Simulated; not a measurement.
# MgCl2, a composed functional: a self-consistent calculation at fixed positions

Program: an electronic-structure code (development build), plane waves with its own PAW datasets. The cell matches entry 9009129 of the Crystallography Open Database, at 1.040 times its volume per atom.

## Input

Lengths are in Å, energies in eV and positions fractional. Keys for the starting density, mixing and convergence are left out.

```yaml
crystal:
  lattice:
    - [1.82192278, 1.05189188, 5.9410085]
    - [-1.82192278, 1.05189188, 5.9410085]
    - [0.0, -2.10377363, 5.9410085]
  atoms:
    - { symbol: Mg, position: [0.0, 0.0, 0.0] }
    - { symbol: Cl, position: [0.25, 0.25, 0.25] }
    - { symbol: Cl, position: [0.75, 0.75, 0.75] }
kpoints:
  mp_grid: { grid: [6, 6, 6], shift: [0.0, 0.0, 0.0] }
magnetization:
  spin_polarized: false
scf:
  occupations: { method: cold, width: 0.092 }
  lower_state_search: "off"
hamiltonian:
  pseudopotentials: { kind: paw }
  xc:
    exchange: { pbe: { weight: 1.0, kappa: 1.081, mu: 0.1866 } }
    correlation: pbe
basis:
  ecutwfc: 420
```

## Result

- Free energy: -4073.5149 eV per cell, -1357.8383 eV per atom (its zero depends on the PAW datasets)
- Energy extrapolated to zero smearing: -4073.5149 eV per cell
- Valence electrons: 24
- k-points at the start of the run: 32
- Spin: not polarised

Electrons near each atom are the smooth valence density's integral over a sphere (radii in Å: Mg 1.40, Cl 1.28). The spheres may overlap, only waves up to 11 Å⁻¹ are summed, and the values aren't ionic charges.

| Atom | Electrons |
|---|---|
| Mg 1 | 8.87 |
| Cl 2 | 6.25 |
| Cl 3 | 6.25 |

Long-wave Fourier components of the smooth valence density, as its integral over the cell times exp(-iG·r), in electrons:

| h k l | d, Å | Re | Im |
|---|---|---|---|
| 1 1 1 | 5.941 | 8.73 | 0.00 |
| 0 0 1 | 3.107 | 7.10 | 0.00 |
| 0 1 0 | 3.107 | 7.10 | 0.00 |
| 1 0 0 | 3.107 | 7.10 | 0.00 |
| 1 0 1 | 2.975 | 0.04 | 0.00 |
| 0 1 1 | 2.975 | 0.04 | 0.00 |
| 1 1 0 | 2.975 | 0.04 | 0.00 |
| 2 2 2 | 2.970 | 0.09 | 0.00 |
| 1 1 2 | 2.575 | 12.0 | 0.00 |
| 2 1 1 | 2.575 | 12.0 | 0.00 |
| 1 2 1 | 2.575 | 12.0 | 0.00 |
| 1 2 2 | 2.363 | 6.19 | 0.00 |
| 2 1 2 | 2.363 | 6.19 | 0.00 |
| 2 2 1 | 2.363 | 6.19 | 0.00 |

This state isn't known to be the ground state.
